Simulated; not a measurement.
# Bi2Br2O4, PBE: a self-consistent calculation at fixed positions

Program: an electronic-structure code (development build), plane waves with its own PAW datasets. The cell is a known structure type with other elements put in, then strained and with its atoms displaced. It was generated, and needn't be a real material.

## Input

Lengths are in Å, energies in eV and positions fractional. Keys for the starting density, mixing and convergence are left out.

```yaml
crystal:
  lattice:
    - [3.925913, 0.048842, -0.025348]
    - [0.048842, 3.876719, 0.015657]
    - [-0.06249, 0.038599, 9.376292]
  atoms:
    - { symbol: Bi, position: [0.497806, 0.4705, 0.724632] }
    - { symbol: Bi, position: [0.520519, 0.467449, 0.253038] }
    - { symbol: Br, position: [0.020362, 0.008642, 0.475567] }
    - { symbol: O, position: [0.503795, 0.010611, 0.836685] }
    - { symbol: O, position: [0.027113, 0.501306, 0.851114] }
    - { symbol: O, position: [0.482944, 0.007872, 0.129854] }
    - { symbol: O, position: [0.02478, 0.486791, 0.132875] }
    - { symbol: Br, position: [0.044577, 0.987733, 0.024064] }
kpoints:
  mp_grid: { grid: [5, 5, 2], shift: [0.5, 0.5, 0.0] }
magnetization:
  spin_polarized: false
scf:
  occupations: { method: fermi_dirac }
  lower_state_search: "off"
hamiltonian:
  pseudopotentials: { kind: paw }
  xc: pbe
basis:
  ecutwfc: 420
```

## Result

- Free energy: -32621.4604 eV per cell, -4077.6826 eV per atom (its zero depends on the PAW datasets)
- Energy extrapolated to zero smearing: -32621.4305 eV per cell
- Valence electrons: 68
- k-points at the start of the run: 26
- Spin: not polarised

Electrons near each atom are the smooth valence density's integral over a sphere (radii in Å: Bi 1.40, Br 1.40, O 0.95). The spheres may overlap, only waves up to 11 Å⁻¹ are summed, and the values aren't ionic charges.

| Atom | Electrons |
|---|---|
| Bi 1 | 12.77 |
| Bi 2 | 12.72 |
| Br 3 | 6.05 |
| O 4 | 5.59 |
| O 5 | 5.51 |
| O 6 | 5.64 |
| O 7 | 5.60 |
| Br 8 | 5.97 |

Long-wave Fourier components of the smooth valence density, as its integral over the cell times exp(-iG·r), in electrons:

| h k l | d, Å | Re | Im |
|---|---|---|---|
| 0 0 1 | 9.375 | 11.8 | -0.86 |
| 0 0 2 | 4.688 | -17.3 | -3.52 |
| 1 0 0 | 3.925 | -11.7 | -2.51 |
| 0 1 0 | 3.876 | -11.1 | -4.63 |
| 1 0 -1 | 3.638 | 0.86 | -0.30 |
| 1 0 1 | 3.603 | 2.33 | -3.21 |
| 0 1 1 | 3.592 | 0.73 | -0.54 |
| 0 1 -1 | 3.571 | 1.56 | 0.88 |
| 0 0 3 | 3.125 | -12.0 | -5.48 |
| 1 0 -2 | 3.029 | 21.8 | -4.30 |
| 0 1 2 | 2.999 | 19.0 | 5.07 |
| 1 0 2 | 2.990 | 20.2 | 0.93 |
| 0 1 -2 | 2.975 | 20.0 | 1.16 |
| 1 1 0 | 2.793 | 2.17 | 2.25 |

This state isn't known to be the ground state.
